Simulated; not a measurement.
# Mn2S2, r2SCAN +U: a self-consistent calculation at fixed positions

Program: an electronic-structure code (development build), plane waves with its own PAW datasets. The cell is a known structure type with other elements put in, at an estimated volume. It was generated, and needn't be a real material.

## Input

Lengths are in Å, energies in eV and positions fractional. Keys for the starting density, mixing and convergence are left out.

```yaml
crystal:
  lattice:
    - [5.3383814, 2.6691907, 2.6691907]
    - [2.6691907, 5.3383814, 2.6691907]
    - [2.6691907, 2.6691907, 5.3383814]
  atoms:
    - { symbol: Mn, position: [0.0, 0.0, 0.0], spin: 5.0 }
    - { symbol: Mn, position: [0.5, 0.5, 0.5], spin: -5.0 }
    - { symbol: S, position: [0.25, 0.25, 0.25] }
    - { symbol: S, position: [0.75, 0.75, 0.75] }
kpoints:
  mp_grid: { grid: [6, 6, 6], shift: [0.5, 0.5, 0.5] }
magnetization:
  spin_polarized: true
scf:
  occupations: { method: fermi_dirac }
hamiltonian:
  pseudopotentials: { kind: paw }
  xc: r2scan
  hubbard:
    projectors: all-electron-ortho-atomic
    sites: [{ species: Mn, l: d, u_eff: 3.68 }]
basis:
  ecutwfc: 500
```

## Result

- Free energy: -9622.7008 eV per cell, -2405.6752 eV per atom (its zero depends on the PAW datasets)
- Energy extrapolated to zero smearing: -9622.7008 eV per cell
- Valence electrons: 42
- k-points at the start of the run: 28
- Spin: collinear
- Total spin moment of the cell: about 0.0 μB

Electrons near each atom are the smooth valence density's integral over a sphere (radii in Å: Mn 1.40, S 1.32). The spheres may overlap, only waves up to 11 Å⁻¹ are summed, and the values aren't ionic charges. The spin moments are the program's own, from other spheres that don't overlap.

| Atom | Electrons | Spin moment, μB |
|---|---|---|
| Mn 1 | 13.73 | 4.56 |
| Mn 2 | 13.73 | -4.56 |
| S 3 | 5.44 | 0.00 |
| S 4 | 5.44 | 0.00 |

Long-wave Fourier components of the smooth valence density, as its integral over the cell times exp(-iG·r), in electrons:

| h k l | d, Å | Re | Im |
|---|---|---|---|
| 2 2 2 | 3.082 | 15.2 | 0.00 |
| 0 1 1 | 3.082 | 15.2 | 0.00 |
| 1 0 1 | 3.082 | 15.2 | 0.00 |
| 1 1 0 | 3.082 | 15.2 | 0.00 |
| 1 1 2 | 2.669 | 23.3 | 0.00 |
| 1 2 1 | 2.669 | 23.3 | 0.00 |
| 2 1 1 | 2.669 | 23.3 | 0.00 |
| 2 3 3 | 1.887 | 15.4 | 0.00 |
| 0 1 -1 | 1.887 | 15.4 | 0.00 |
| 3 3 2 | 1.887 | 15.4 | 0.00 |
| 1 0 -1 | 1.887 | 15.4 | 0.00 |
| 1 -1 0 | 1.887 | 15.4 | 0.00 |
| 3 2 3 | 1.887 | 15.4 | 0.00 |
| 1 2 3 | 1.610 | 11.7 | 0.00 |

This state isn't known to be the ground state.
